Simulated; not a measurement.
# O3VCu, a composed functional: a self-consistent calculation at fixed positions

Program: an electronic-structure code (development build), plane waves with its own PAW datasets. The cell is a slab in vacuum. It was generated, and needn't be a real material.

## Input

Lengths are in Å, energies in eV and positions fractional. Keys for the starting density, mixing and convergence are left out.

```yaml
crystal:
  lattice:
    - [5.113905, 0.0, 0.0]
    - [-2.83425, 4.52905, 0.0]
    - [0.0, 0.0, 21.37970502]
  atoms:
    - { symbol: O, position: [0.084667, 0.408098, 0.4635972] }
    - { symbol: V, position: [0.907928, 0.129006, 0.39757331] }
    - { symbol: O, position: [0.784714, 0.391304, 0.58865424] }
    - { symbol: O, position: [0.518801, 0.675496, 0.6024267] }
    - { symbol: Cu, position: [0.521635, 0.374261, 0.50412701] }
kpoints:
  mp_grid: { grid: [4, 4, 1], shift: [0.0, 0.5, 0.0] }
magnetization:
  spin_polarized: false
scf:
  occupations: { method: fermi_dirac, width: 0.0125 }
  lower_state_search: "off"
hamiltonian:
  pseudopotentials: { kind: paw }
  xc: { exchange: { pbe: 0.36, slater: 0.64 }, correlation: vwn5 }
efield:
  axis: 3
  dipole_correction: true
basis:
  ecutwfc: 420
```

## Result

- Free energy: -11148.9317 eV per cell, -2229.7863 eV per atom (its zero depends on the PAW datasets)
- Energy extrapolated to zero smearing: -11148.9194 eV per cell
- Valence electrons: 50
- k-points at the start of the run: 8
- Spin: not polarised

Electrons near each atom are the smooth valence density's integral over a sphere (radii in Å: O 0.95, V 1.40, Cu 1.40). The spheres may overlap, only waves up to 11 Å⁻¹ are summed, and the values aren't ionic charges.

| Atom | Electrons |
|---|---|
| O 1 | 5.37 |
| V 2 | 11.78 |
| O 3 | 5.10 |
| O 4 | 5.05 |
| Cu 5 | 17.78 |

Long-wave Fourier components of the smooth valence density, as its integral over the cell times exp(-iG·r), in electrons:

| h k l | d, Å | Re | Im |
|---|---|---|---|
| 0 0 1 | 21.380 | -44.8 | -1.66 |
| 0 0 2 | 10.690 | 31.4 | 2.45 |
| 0 0 3 | 7.127 | -15.6 | -2.19 |
| 0 0 4 | 5.345 | 3.37 | 1.35 |
| 1 -1 0 | 4.568 | 8.09 | 2.62 |
| 0 1 0 | 4.529 | -15.6 | -20.8 |
| 1 -1 1 | 4.467 | -1.35 | -0.79 |
| 1 -1 -1 | 4.467 | -14.3 | 0.55 |
| 0 1 1 | 4.431 | 9.77 | 12.7 |
| 0 1 -1 | 4.431 | 21.5 | 26.4 |
| 1 0 0 | 4.335 | -7.17 | 10.5 |
| 0 0 5 | 4.276 | 1.53 | -0.58 |
| 1 0 1 | 4.249 | 7.62 | -17.5 |
| 1 0 -1 | 4.249 | 8.60 | 0.25 |

This state isn't known to be the ground state.
